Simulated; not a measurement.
# KTmS2, PBE: a self-consistent calculation at fixed positions

Program: an electronic-structure code (development build), plane waves with its own PAW datasets. The cell is strained, with displaced atoms. It was generated, and needn't be a real material.

## Input

Lengths are in Å, energies in eV and positions fractional. Keys for the starting density, mixing and convergence are left out.

```yaml
crystal:
  lattice:
    - [2.05663, 3.562576, 0.002455]
    - [-2.052765, 3.560345, 0.00116]
    - [0.001082, -2.370486, 7.533679]
  atoms:
    - { symbol: K, position: [0.021172, 0.975337, 0.998509] }
    - { symbol: Tm, position: [0.471247, 0.505173, 0.502429] }
    - { symbol: S, position: [0.220907, 0.242077, 0.693607] }
    - { symbol: S, position: [0.769315, 0.756562, 0.296086] }
kpoints:
  mp_grid: { grid: [5, 5, 3], shift: [0.5, 0.0, 0.0] }
magnetization:
  spin_polarized: false
scf:
  occupations: { method: fermi_dirac }
  lower_state_search: "off"
hamiltonian:
  pseudopotentials: { kind: paw }
  xc: pbe
basis:
  ecutwfc: 420
```

## Result

- Free energy: -16259.8230 eV per cell, -4064.9558 eV per atom (its zero depends on the PAW datasets)
- Energy extrapolated to zero smearing: -16259.6051 eV per cell
- Valence electrons: 44
- k-points at the start of the run: 38
- Spin: not polarised

Electrons near each atom are the smooth valence density's integral over a sphere (radii in Å: K 1.40, Tm 1.40, S 1.32). The spheres may overlap, only waves up to 11 Å⁻¹ are summed, and the values aren't ionic charges.

| Atom | Electrons |
|---|---|
| K 1 | 7.84 |
| Tm 2 | 20.74 |
| S 3 | 5.31 |
| S 4 | 5.28 |

Long-wave Fourier components of the smooth valence density, as its integral over the cell times exp(-iG·r), in electrons:

| h k l | d, Å | Re | Im |
|---|---|---|---|
| 0 0 1 | 7.535 | -16.7 | 0.28 |
| 0 0 2 | 3.767 | 17.6 | -0.81 |
| 1 0 0 | 3.518 | -9.99 | -3.81 |
| 1 1 -1 | 3.518 | -10.2 | -2.69 |
| 0 1 0 | 3.514 | -11.0 | 1.44 |
| 1 1 0 | 3.398 | 15.8 | 2.38 |
| 1 0 -1 | 3.396 | 15.6 | 2.49 |
| 0 1 -1 | 3.394 | 16.0 | 0.70 |
| 1 0 1 | 3.014 | 25.4 | 2.27 |
| 1 1 -2 | 3.012 | 25.4 | 2.66 |
| 0 1 1 | 3.011 | 25.8 | 0.27 |
| 1 1 1 | 2.799 | -7.91 | -1.71 |
| 1 0 -2 | 2.796 | -7.87 | -3.97 |
| 0 1 -2 | 2.796 | -7.77 | 0.52 |

This state isn't known to be the ground state.
